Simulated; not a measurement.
# Sr2Au2Sb2, PBEsol: a self-consistent calculation at fixed positions

Program: an electronic-structure code (development build), plane waves with its own PAW datasets. The cell is a known structure type with other elements put in, then strained and with its atoms displaced. It was generated, and needn't be a real material.

## Input

Lengths are in Å, energies in eV and positions fractional. Keys for the starting density, mixing and convergence are left out.

```yaml
crystal:
  lattice:
    - [2.292619, 3.975394, 0.00998]
    - [-2.306608, 3.983471, 0.007651]
    - [0.004213, 0.01842, 8.318046]
  atoms:
    - { symbol: Sr, position: [0.307311, 0.323853, 0.23901] }
    - { symbol: Sr, position: [0.673632, 0.636885, 0.756768] }
    - { symbol: Au, position: [0.009035, 0.969288, 0.995701] }
    - { symbol: Au, position: [0.953387, 0.061907, 0.505735] }
    - { symbol: Sb, position: [0.339956, 0.336384, 0.756051] }
    - { symbol: Sb, position: [0.673534, 0.641476, 0.263442] }
kpoints:
  mp_grid: { grid: [5, 5, 2], shift: [0.0, 0.5, 0.5] }
magnetization:
  spin_polarized: false
scf:
  occupations: { method: fermi_dirac }
  lower_state_search: "off"
hamiltonian:
  pseudopotentials: { kind: paw }
  xc: pbesol
basis:
  ecutwfc: 420
```

## Result

- Free energy: -45812.1396 eV per cell, -7635.3566 eV per atom (its zero depends on the PAW datasets)
- Energy extrapolated to zero smearing: -45812.1023 eV per cell
- Valence electrons: 88
- k-points at the start of the run: 25
- Spin: not polarised

Electrons near each atom are the smooth valence density's integral over a sphere (radii in Å: Sr 1.40, Au 1.40, Sb 1.40). The spheres may overlap, only waves up to 11 Å⁻¹ are summed, and the values aren't ionic charges.

| Atom | Electrons |
|---|---|
| Sr 1 | 8.43 |
| Sr 2 | 8.45 |
| Au 3 | 17.72 |
| Au 4 | 17.70 |
| Sb 5 | 13.33 |
| Sb 6 | 13.33 |

Long-wave Fourier components of the smooth valence density, as the integral over the cell of the density times exp(-iG·r), in electrons:

| h k l | d, Å | Re | Im |
|---|---|---|---|
| 0 0 1 | 8.318 | 0.35 | 1.17 |
| 0 0 2 | 4.159 | -5.66 | 2.10 |
| 0 1 0 | 3.988 | 8.16 | -4.39 |
| 1 1 0 | 3.979 | 12.9 | -0.89 |
| 1 0 0 | 3.976 | 12.2 | 3.48 |
| 0 1 1 | 3.598 | 8.24 | 7.33 |
| 1 1 1 | 3.596 | -9.34 | 6.38 |
| 0 1 -1 | 3.594 | -6.68 | 5.77 |
| 1 0 1 | 3.592 | 7.78 | -6.43 |
| 1 1 -1 | 3.584 | 8.87 | 2.25 |
| 1 0 -1 | 3.583 | -6.77 | -5.33 |
| 1 1 2 | 2.882 | 35.5 | 0.60 |
| 0 1 2 | 2.881 | 34.2 | -2.11 |
| 1 0 2 | 2.878 | 32.7 | 1.36 |

This state isn't known to be the ground state.
